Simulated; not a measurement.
# Rh3Hf, a composed functional: a self-consistent calculation at fixed positions

Program: an electronic-structure code (development build), plane waves with its own PAW datasets. The cell is a known structure type with other elements put in, then strained and with its atoms displaced. It was generated, and needn't be a real material.

## Input

Lengths are in Å, energies in eV and positions fractional. Keys for the starting density, mixing and convergence are left out.

```yaml
crystal:
  lattice:
    - [4.005977, 0.024098, 0.046412]
    - [0.024098, 3.982256, -0.051725]
    - [0.046412, -0.051725, 3.993135]
  atoms:
    - { symbol: Rh, position: [0.027444, 0.490243, 0.502913] }
    - { symbol: Rh, position: [0.513029, 0.971026, 0.470725] }
    - { symbol: Rh, position: [0.551154, 0.483051, 0.03034] }
    - { symbol: Hf, position: [0.026733, 0.005657, 0.994218] }
kpoints:
  mp_grid: { grid: [5, 5, 5], shift: [0.0, 0.5, 0.0] }
magnetization:
  spin_polarized: false
scf:
  occupations: { method: fermi_dirac }
  lower_state_search: "off"
hamiltonian:
  pseudopotentials: { kind: paw }
  xc: { exchange: { rpbe: 0.66, rpw86: 0.34 }, correlation: lyp }
basis:
  ecutwfc: 420
```

## Result

- Free energy: -35004.2393 eV per cell, -8751.0598 eV per atom (its zero depends on the PAW datasets)
- Energy extrapolated to zero smearing: -35004.1758 eV per cell
- Valence electrons: 77
- k-points at the start of the run: 63
- Spin: not polarised

Electrons near each atom are the smooth valence density's integral over a sphere (radii in Å: Rh 1.40, Hf 1.40). The spheres may overlap, only waves up to 11 Å⁻¹ are summed, and the values aren't ionic charges.

| Atom | Electrons |
|---|---|
| Rh 1 | 16.37 |
| Rh 2 | 16.38 |
| Rh 3 | 16.39 |
| Hf 4 | 24.11 |

Long-wave Fourier components of the smooth valence density, as its integral over the cell times exp(-iG·r), in electrons:

| h k l | d, Å | Re | Im |
|---|---|---|---|
| 1 0 0 | 4.005 | 7.55 | -0.45 |
| 0 0 1 | 3.991 | 7.28 | -3.86 |
| 0 1 0 | 3.981 | 7.18 | -0.57 |
| 1 0 1 | 2.861 | 7.83 | 5.86 |
| 0 1 -1 | 2.856 | 6.90 | -3.37 |
| 1 1 0 | 2.841 | 6.03 | -5.47 |
| 1 -1 0 | 2.806 | 6.03 | -1.41 |
| 1 0 -1 | 2.795 | 5.96 | -3.12 |
| 0 1 1 | 2.783 | 7.14 | -2.34 |
| 1 -1 1 | 2.334 | 37.1 | -8.87 |
| 1 1 -1 | 2.317 | 38.2 | -5.00 |
| 1 1 1 | 2.312 | 37.4 | -4.33 |
| 1 -1 -1 | 2.259 | 36.2 | -9.31 |
| 2 0 0 | 2.002 | 29.7 | -11.4 |

This state isn't known to be the ground state.
